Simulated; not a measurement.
# O4Pd2H2, RPBE: a self-consistent calculation at fixed positions

Program: an electronic-structure code (development build), plane waves with its own PAW datasets. The cell is a known structure type with other elements put in, at an estimated volume. It was generated, and needn't be a real material.

## Input

Lengths are in Å, energies in eV and positions fractional. Keys for the starting density, mixing and convergence are left out.

```yaml
crystal:
  lattice:
    - [3.14182557, 0.0, 0.0]
    - [1.57091328, -6.37545826, 0.0]
    - [0.0, 0.0, -3.94768319]
  atoms:
    - { symbol: O, position: [0.074, 0.852, 0.718] }
    - { symbol: O, position: [0.926, 0.148, 0.218] }
    - { symbol: O, position: [0.294, 0.412, 0.736] }
    - { symbol: O, position: [0.706, 0.588, 0.236] }
    - { symbol: Pd, position: [0.678, 0.644, 0.75] }
    - { symbol: Pd, position: [0.322, 0.356, 0.25] }
    - { symbol: H, position: [0.523, 0.954, 0.542] }
    - { symbol: H, position: [0.477, 0.046, 0.042] }
kpoints:
  mp_grid: { grid: [6, 3, 5], shift: [0.5, 0.5, 0.5] }
magnetization:
  spin_polarized: false
scf:
  occupations: { method: fermi_dirac, width: 0.0476 }
  lower_state_search: "off"
hamiltonian:
  pseudopotentials: { kind: paw }
  xc: rpbe
basis:
  ecutwfc: 420
```

## Result

- Free energy: -16256.9137 eV per cell, -2032.1142 eV per atom (its zero depends on the PAW datasets)
- Energy extrapolated to zero smearing: -16256.9022 eV per cell
- Valence electrons: 62
- k-points at the start of the run: 27
- Spin: not polarised

Electrons near each atom are the smooth valence density's integral over a sphere (radii in Å: O 0.95, Pd 1.40, H 0.66). The spheres may overlap, only waves up to 11 Å⁻¹ are summed, and the values aren't ionic charges.

| Atom | Electrons |
|---|---|
| O 1 | 5.46 |
| O 2 | 5.46 |
| O 3 | 5.64 |
| O 4 | 5.64 |
| Pd 5 | 17.65 |
| Pd 6 | 17.65 |
| H 7 | 0.41 |
| H 8 | 0.41 |

Long-wave Fourier components of the smooth valence density, as its integral over the cell times exp(-iG·r), in electrons:

| h k l | d, Å | Re | Im |
|---|---|---|---|
| 0 1 0 | 6.375 | -20.9 | 0.00 |
| 0 1 1 | 3.356 | -22.0 | -1.39 |
| 0 1 -1 | 3.356 | 22.0 | -1.39 |
| 0 2 0 | 3.188 | -3.25 | 0.00 |
| 1 0 0 | 3.051 | -5.58 | 0.00 |
| 1 1 0 | 3.051 | -5.58 | 0.00 |
| 1 2 0 | 2.526 | 25.6 | 0.00 |
| 1 -1 0 | 2.526 | 25.6 | 0.00 |
| 0 2 1 | 2.480 | 4.92 | -2.45 |
| 0 2 -1 | 2.480 | -4.92 | -2.45 |
| 1 0 1 | 2.414 | -6.70 | 1.16 |
| 1 0 -1 | 2.414 | 6.70 | 1.16 |
| 1 1 1 | 2.414 | 6.70 | -1.16 |
| 1 1 -1 | 2.414 | -6.70 | -1.16 |

This state isn't known to be the ground state.
